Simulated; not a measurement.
# Er2Se8Ga2P2, r2SCAN: a self-consistent calculation at fixed positions

Program: an electronic-structure code (development build), plane waves with its own PAW datasets. The cell is a known structure type with other elements put in, at an estimated volume. It was generated, and needn't be a real material.

## Input

Lengths are in Å, energies in eV and positions fractional. Keys for the starting density, mixing and convergence are left out.

```yaml
crystal:
  lattice:
    - [6.501319, 0.0, 0.0]
    - [0.0, 6.601209, 0.0]
    - [-2.607488, 0.0, 8.181688]
  atoms:
    - { symbol: Er, position: [0.7287, 0.25, 0.54747] }
    - { symbol: Er, position: [0.2713, 0.75, 0.45253] }
    - { symbol: Se, position: [0.0993, 0.25, 0.845] }
    - { symbol: Se, position: [0.9007, 0.75, 0.155] }
    - { symbol: Se, position: [0.1298, 0.25, 0.4471] }
    - { symbol: Se, position: [0.8702, 0.75, 0.5529] }
    - { symbol: Se, position: [0.4951, 0.0018, 0.2558] }
    - { symbol: Se, position: [0.5049, 0.5018, 0.7442] }
    - { symbol: Se, position: [0.5049, 0.9982, 0.7442] }
    - { symbol: Se, position: [0.4951, 0.4982, 0.2558] }
    - { symbol: Ga, position: [0.7735, 0.25, 0.0695] }
    - { symbol: Ga, position: [0.2265, 0.75, 0.9305] }
    - { symbol: P, position: [0.3015, 0.25, 0.6963] }
    - { symbol: P, position: [0.6985, 0.75, 0.3037] }
kpoints:
  mp_grid: { grid: [3, 3, 3], shift: [0.0, 0.5, 0.5] }
magnetization:
  spin_polarized: false
scf:
  occupations: { method: fermi_dirac }
  lower_state_search: standard
hamiltonian:
  pseudopotentials: { kind: paw }
  xc: r2scan
basis:
  ecutwfc: 500
```

## Result

- Free energy: -77126.3110 eV per cell, -5509.0222 eV per atom (its zero depends on the PAW datasets)
- Energy extrapolated to zero smearing: -77125.9044 eV per cell
- Valence electrons: 208
- k-points at the start of the run: 10
- Spin: not polarised

Electrons near each atom are the smooth valence density's integral over a sphere (radii in Å: Er 1.40, Se 1.40, Ga 1.40, P 1.39). The spheres may overlap, only waves up to 11 Å⁻¹ are summed, and the values aren't ionic charges.

| Atom | Electrons |
|---|---|
| Er 1 | 19.92 |
| Er 2 | 19.92 |
| Se 3 | 15.25 |
| Se 4 | 15.25 |
| Se 5 | 15.27 |
| Se 6 | 15.27 |
| Se 7 | 15.32 |
| Se 8 | 15.32 |
| Se 9 | 15.32 |
| Se 10 | 15.32 |
| Ga 11 | 11.48 |
| Ga 12 | 11.48 |
| P 13 | 5.81 |
| P 14 | 5.81 |

Long-wave Fourier components of the smooth valence density, as its integral over the cell times exp(-iG·r), in electrons:

| h k l | d, Å | Re | Im |
|---|---|---|---|
| 0 0 1 | 8.182 | -33.6 | 0.00 |
| 1 0 0 | 6.194 | -18.6 | 0.00 |
| 1 0 -1 | 5.870 | -5.01 | 0.00 |
| 0 1 1 | 5.138 | 21.2 | 0.00 |
| 0 1 -1 | 5.138 | -21.2 | 0.00 |
| 1 1 0 | 4.517 | 15.6 | 0.00 |
| 1 -1 0 | 4.517 | -15.6 | 0.00 |
| 1 1 -1 | 4.387 | -11.0 | 0.00 |
| 1 -1 -1 | 4.387 | 11.0 | 0.00 |
| 1 0 1 | 4.344 | 13.5 | 0.00 |
| 0 0 2 | 4.091 | -3.06 | 0.00 |
| 1 0 -2 | 4.021 | -0.34 | 0.00 |
| 1 1 1 | 3.629 | 4.74 | 0.00 |
| 1 -1 1 | 3.629 | -4.74 | 0.00 |

This state isn't known to be the ground state.
